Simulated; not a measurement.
# CoSe3Hg2, a composed functional +U: a self-consistent calculation at fixed positions

Program: an electronic-structure code (development build), plane waves with its own PAW datasets. The cell is a known structure type with other elements put in, at an estimated volume. It was generated, and needn't be a real material.

## Input

Lengths are in Å, energies in eV and positions fractional. Keys for the starting density, mixing and convergence are left out.

```yaml
crystal:
  lattice:
    - [2.810586, 2.650285, 0.0]
    - [2.810586, -2.650285, 0.0]
    - [1.785427, 0.0, -12.482596]
  atoms:
    - { symbol: Co, position: [0.702, 0.702, 0.495] }
    - { symbol: Se, position: [0.183, 0.183, 0.503] }
    - { symbol: Se, position: [0.837, 0.837, 0.323] }
    - { symbol: Hg, position: [0.312, 0.312, 0.273] }
    - { symbol: Hg, position: [0.182, 0.182, 0.719] }
    - { symbol: Se, position: [0.718, 0.718, 0.662] }
kpoints:
  mp_grid: { grid: [5, 5, 2], shift: [0.5, 0.5, 0.0] }
magnetization:
  spin_polarized: false
scf:
  occupations: { method: fermi_dirac, width: 0.0927 }
  lower_state_search: "off"
hamiltonian:
  pseudopotentials: { kind: paw }
  xc: { exchange: { b88: 0.26, rpbe: 0.74 }, correlation: pbe }
  hubbard:
    projectors: all-electron-ortho-atomic
    sites: [{ species: Co, l: d, u: 3.35, j: 0.48 }]
basis:
  ecutwfc: 420
```

## Result

- Free energy: -49227.6222 eV per cell, -8204.6037 eV per atom (its zero depends on the PAW datasets)
- Energy extrapolated to zero smearing: -49227.5642 eV per cell
- Valence electrons: 105
- k-points at the start of the run: 18
- Spin: not polarised

Electrons near each atom are the smooth valence density's integral over a sphere (radii in Å: Co 1.39, Se 1.40, Hg 1.40). The spheres may overlap, only waves up to 11 Å⁻¹ are summed, and the values aren't ionic charges.

| Atom | Electrons |
|---|---|
| Co 1 | 16.96 |
| Se 2 | 14.93 |
| Se 3 | 15.14 |
| Hg 4 | 18.57 |
| Hg 5 | 18.57 |
| Se 6 | 15.19 |

Eigenvalues of the Hubbard occupation matrices (for one spin):

- Co 1 3d: 0.60 0.63 0.89 0.91 0.96

Long-wave Fourier components of the smooth valence density, as its integral over the cell times exp(-iG·r), in electrons:

| h k l | d, Å | Re | Im |
|---|---|---|---|
| 0 0 1 | 12.483 | -53.9 | -1.11 |
| 0 0 2 | 6.241 | -18.5 | -2.67 |
| 0 0 3 | 4.161 | 13.3 | 4.13 |
| 0 1 0 | 3.838 | 5.36 | -2.24 |
| 1 0 0 | 3.838 | 5.36 | -2.24 |
| 0 1 1 | 3.773 | -3.32 | -4.71 |
| 1 0 1 | 3.773 | -3.32 | -4.71 |
| 0 1 -1 | 3.572 | -2.22 | -12.0 |
| 1 0 -1 | 3.572 | -2.22 | -12.0 |
| 0 1 2 | 3.422 | -2.10 | 17.5 |
| 1 0 2 | 3.422 | -2.10 | 17.5 |
| 0 1 -2 | 3.135 | -2.02 | 11.0 |
| 1 0 -2 | 3.135 | -2.02 | 11.0 |
| 0 0 4 | 3.121 | 34.4 | 0.98 |

This state isn't known to be the ground state.
